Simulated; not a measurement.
# Fe8Gd4, a composed functional: a self-consistent calculation at fixed positions

Program: an electronic-structure code (development build), plane waves with its own PAW datasets. The cell is a known structure type with other elements put in, then strained and with its atoms displaced. It was generated, and needn't be a real material.

## Input

Lengths are in Å, energies in eV and positions fractional. Keys for the starting density, mixing and convergence are left out.

```yaml
crystal:
  lattice:
    - [5.290632, -0.041529, -0.028621]
    - [-2.681281, 4.521025, 0.032384]
    - [-0.047556, 0.034677, 8.820373]
  atoms:
    - { symbol: Fe, position: [0.063828, 0.006861, 0.986484] }
    - { symbol: Fe, position: [0.018999, 0.993214, 0.514177] }
    - { symbol: Fe, position: [0.836396, 0.661239, 0.237661] }
    - { symbol: Fe, position: [0.148132, 0.84556, 0.743438] }
    - { symbol: Fe, position: [0.321868, 0.137938, 0.252094] }
    - { symbol: Fe, position: [0.187744, 0.346459, 0.73568] }
    - { symbol: Fe, position: [0.829848, 0.169163, 0.247045] }
    - { symbol: Fe, position: [0.700508, 0.863936, 0.754397] }
    - { symbol: Gd, position: [0.314357, 0.678521, 0.060691] }
    - { symbol: Gd, position: [0.668712, 0.321184, 0.562088] }
    - { symbol: Gd, position: [0.330538, 0.667522, 0.439213] }
    - { symbol: Gd, position: [0.652108, 0.34808, 0.920806] }
kpoints:
  mp_grid: { grid: [4, 4, 2], shift: [0.5, 0.0, 0.5] }
magnetization:
  spin_polarized: false
scf:
  occupations: { method: fermi_dirac, width: 0.0733 }
  lower_state_search: "off"
hamiltonian:
  pseudopotentials: { kind: paw }
  xc: { exchange: { b88: 0.27, rpw86: 0.73 }, correlation: lyp }
basis:
  ecutwfc: 420
```

## Result

- Free energy: -73495.9813 eV per cell, -6124.6651 eV per atom (its zero depends on the PAW datasets)
- Energy extrapolated to zero smearing: -73495.5363 eV per cell
- Valence electrons: 200
- k-points at the start of the run: 16
- Spin: not polarised

Electrons near each atom are the smooth valence density's integral over a sphere (radii in Å: Fe 1.40, Gd 1.40). The spheres may overlap, only waves up to 11 Å⁻¹ are summed, and the values aren't ionic charges.

| Atom | Electrons |
|---|---|
| Fe 1 | 15.71 |
| Fe 2 | 15.67 |
| Fe 3 | 15.56 |
| Fe 4 | 15.80 |
| Fe 5 | 15.61 |
| Fe 6 | 15.68 |
| Fe 7 | 15.52 |
| Fe 8 | 15.67 |
| Gd 9 | 15.99 |
| Gd 10 | 16.01 |
| Gd 11 | 15.98 |
| Gd 12 | 16.02 |

Long-wave Fourier components of the smooth valence density, as the integral over the cell of the density times exp(-iG·r), in electrons:

| h k l | d, Å | Re | Im |
|---|---|---|---|
| 0 0 1 | 8.820 | -1.08 | 4.52 |
| 1 -1 0 | 4.592 | 12.0 | -12.1 |
| 1 0 0 | 4.529 | 16.3 | -7.65 |
| 0 1 0 | 4.500 | 17.8 | 0.30 |
| 0 0 2 | 4.410 | -17.5 | -3.31 |
| 1 -1 -1 | 4.096 | 4.99 | -13.9 |
| 1 -1 1 | 4.051 | -3.43 | 3.07 |
| 1 0 -1 | 4.038 | -4.37 | -4.06 |
| 0 1 1 | 4.021 | -2.95 | 4.06 |
| 1 0 1 | 4.021 | 2.92 | -0.25 |
| 0 1 -1 | 3.996 | 1.81 | 0.68 |
| 1 -1 -2 | 3.202 | -7.14 | -4.06 |
| 1 0 -2 | 3.168 | -4.63 | -3.93 |
| 0 1 2 | 3.162 | -4.93 | 1.98 |

This state isn't known to be the ground state. Spin polarisation was switched off, and a magnetic state may lie much lower.
